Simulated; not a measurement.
# Rh2Ge6, PBE: a self-consistent calculation at fixed positions

Program: an electronic-structure code (development build), plane waves with its own PAW datasets. The cell is a known structure type with other elements put in, at an estimated volume. It was generated, and needn't be a real material.

## Input

Lengths are in Å, energies in eV and positions fractional. Keys for the starting density, mixing and convergence are left out.

```yaml
crystal:
  lattice:
    - [3.1659239, 0.0, 0.0]
    - [1.58296244, -4.518115, 0.0]
    - [0.0, 0.0, -8.33780713]
  atoms:
    - { symbol: Rh, position: [0.2357, 0.5286, 0.636] }
    - { symbol: Rh, position: [0.7643, 0.4714, 0.136] }
    - { symbol: Ge, position: [0.636, 0.728, 0.419] }
    - { symbol: Ge, position: [0.364, 0.272, 0.919] }
    - { symbol: Ge, position: [0.9507, 0.0986, 0.642] }
    - { symbol: Ge, position: [0.0493, 0.9014, 0.142] }
    - { symbol: Ge, position: [0.6329, 0.7342, 0.841] }
    - { symbol: Ge, position: [0.3671, 0.2658, 0.341] }
kpoints:
  mp_grid: { grid: [6, 4, 2], shift: [0.5, 0.5, 0.0] }
magnetization:
  spin_polarized: false
scf:
  occupations: { method: gaussian, width: 0.1133 }
  lower_state_search: "off"
hamiltonian:
  pseudopotentials: { kind: paw }
  xc: pbe
basis:
  ecutwfc: 420
```

## Result

- Free energy: -38574.8534 eV per cell, -4821.8567 eV per atom (its zero depends on the PAW datasets)
- Energy extrapolated to zero smearing: -38574.8306 eV per cell
- Valence electrons: 118
- k-points at the start of the run: 24
- Spin: not polarised

Electrons near each atom are the smooth valence density's integral over a sphere (radii in Å: Rh 1.40, Ge 1.40). The spheres may overlap, only waves up to 11 Å⁻¹ are summed, and the values aren't ionic charges.

| Atom | Electrons |
|---|---|
| Rh 1 | 16.69 |
| Rh 2 | 16.69 |
| Ge 3 | 13.19 |
| Ge 4 | 13.19 |
| Ge 5 | 13.12 |
| Ge 6 | 13.12 |
| Ge 7 | 13.22 |
| Ge 8 | 13.22 |

Long-wave Fourier components of the smooth valence density, as its integral over the cell times exp(-iG·r), in electrons:

| h k l | d, Å | Re | Im |
|---|---|---|---|
| 0 1 0 | 4.518 | -13.6 | 0.00 |
| 0 0 2 | 4.169 | -5.94 | -8.55 |
| 0 1 1 | 3.972 | -1.31 | -2.19 |
| 0 1 -1 | 3.972 | 1.31 | -2.19 |
| 0 1 2 | 3.064 | -1.00 | 1.79 |
| 0 1 -2 | 3.064 | -1.00 | -1.79 |
| 1 0 0 | 2.988 | -5.36 | 0.00 |
| 1 1 0 | 2.988 | -5.37 | 0.00 |
| 1 0 1 | 2.813 | 6.08 | 4.93 |
| 1 0 -1 | 2.813 | -6.08 | 4.93 |
| 1 1 1 | 2.813 | -6.08 | -4.93 |
| 1 1 -1 | 2.813 | 6.08 | -4.93 |
| 1 0 2 | 2.429 | -4.76 | -37.0 |
| 1 0 -2 | 2.429 | -4.76 | 37.0 |

This state isn't known to be the ground state.
